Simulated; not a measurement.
# H8Co2Mg4, LDA: a self-consistent calculation at fixed positions

Program: an electronic-structure code (development build), plane waves with its own PAW datasets. The cell is a known structure type with other elements put in, then strained and with its atoms displaced. It was generated, and needn't be a real material.

## Input

Lengths are in Å, energies in eV and positions fractional. Keys for the starting density, mixing and convergence are left out.

```yaml
crystal:
  lattice:
    - [3.221385, 3.176541, -0.010863]
    - [3.222957, -3.178133, 0.005413]
    - [0.374551, 0.01664, -6.545763]
  atoms:
    - { symbol: H, position: [0.282877, 0.281344, 0.514136] }
    - { symbol: H, position: [0.736671, 0.734056, 0.470653] }
    - { symbol: Co, position: [0.041816, 0.995434, 0.962567] }
    - { symbol: H, position: [0.28661, 0.265061, 0.867935] }
    - { symbol: H, position: [0.75032, 0.753276, 0.125101] }
    - { symbol: H, position: [0.435184, 0.444871, 0.303233] }
    - { symbol: H, position: [0.545679, 0.567777, 0.720318] }
    - { symbol: H, position: [0.260539, 0.745653, 0.986678] }
    - { symbol: H, position: [0.796879, 0.212935, 0.998501] }
    - { symbol: Co, position: [0.504602, 0.51659, 0.485743] }
    - { symbol: Mg, position: [0.562701, 0.018221, 0.761602] }
    - { symbol: Mg, position: [0.997969, 0.382087, 0.268576] }
    - { symbol: Mg, position: [0.438768, 0.002924, 0.253995] }
    - { symbol: Mg, position: [0.03966, 0.605202, 0.74964] }
kpoints:
  mp_grid: { grid: [4, 4, 3], shift: [0.5, 0.5, 0.5] }
magnetization:
  spin_polarized: false
scf:
  occupations: { method: methfessel_paxton, width: 0.1674 }
  lower_state_search: "off"
hamiltonian:
  pseudopotentials: { kind: paw }
  xc: lda
basis:
  ecutwfc: 420
```

## Result

- Free energy: -17857.1403 eV per cell, -1275.5100 eV per atom (its zero depends on the PAW datasets)
- Energy extrapolated to zero smearing: -17857.1397 eV per cell
- Valence electrons: 82
- k-points at the start of the run: 24
- Spin: not polarised

Electrons near each atom are the smooth valence density's integral over a sphere (radii in Å: H 0.66, Co 1.39, Mg 1.40). The spheres may overlap, only waves up to 11 Å⁻¹ are summed, and the values aren't ionic charges.

| Atom | Electrons |
|---|---|
| H 1 | 0.72 |
| H 2 | 0.72 |
| Co 3 | 17.31 |
| H 4 | 0.66 |
| H 5 | 0.57 |
| H 6 | 0.86 |
| H 7 | 0.67 |
| H 8 | 0.70 |
| H 9 | 0.70 |
| Co 10 | 17.80 |
| Mg 11 | 9.12 |
| Mg 12 | 9.00 |
| Mg 13 | 9.06 |
| Mg 14 | 9.14 |

Long-wave Fourier components of the smooth valence density, as its integral over the cell times exp(-iG·r), in electrons:

| h k l | d, Å | Re | Im |
|---|---|---|---|
| 0 0 1 | 6.545 | -0.19 | 2.42 |
| 0 1 0 | 4.523 | 2.31 | 0.52 |
| 1 0 0 | 4.519 | -1.30 | -5.40 |
| 1 0 1 | 3.799 | 24.5 | 0.49 |
| 0 1 1 | 3.787 | 20.9 | 3.54 |
| 0 1 -1 | 3.658 | 37.4 | -4.39 |
| 1 0 -1 | 3.644 | 28.3 | -7.64 |
| 0 0 2 | 3.273 | -2.88 | 12.0 |
| 1 1 0 | 3.217 | 2.57 | -2.76 |
| 1 -1 0 | 3.177 | 2.68 | -1.26 |
| 1 1 1 | 2.956 | -13.9 | 2.64 |
| 1 -1 1 | 2.864 | 1.23 | -4.37 |
| 1 -1 -1 | 2.853 | -6.07 | -4.41 |
| 1 1 -1 | 2.823 | 16.0 | -3.47 |

This state isn't known to be the ground state.
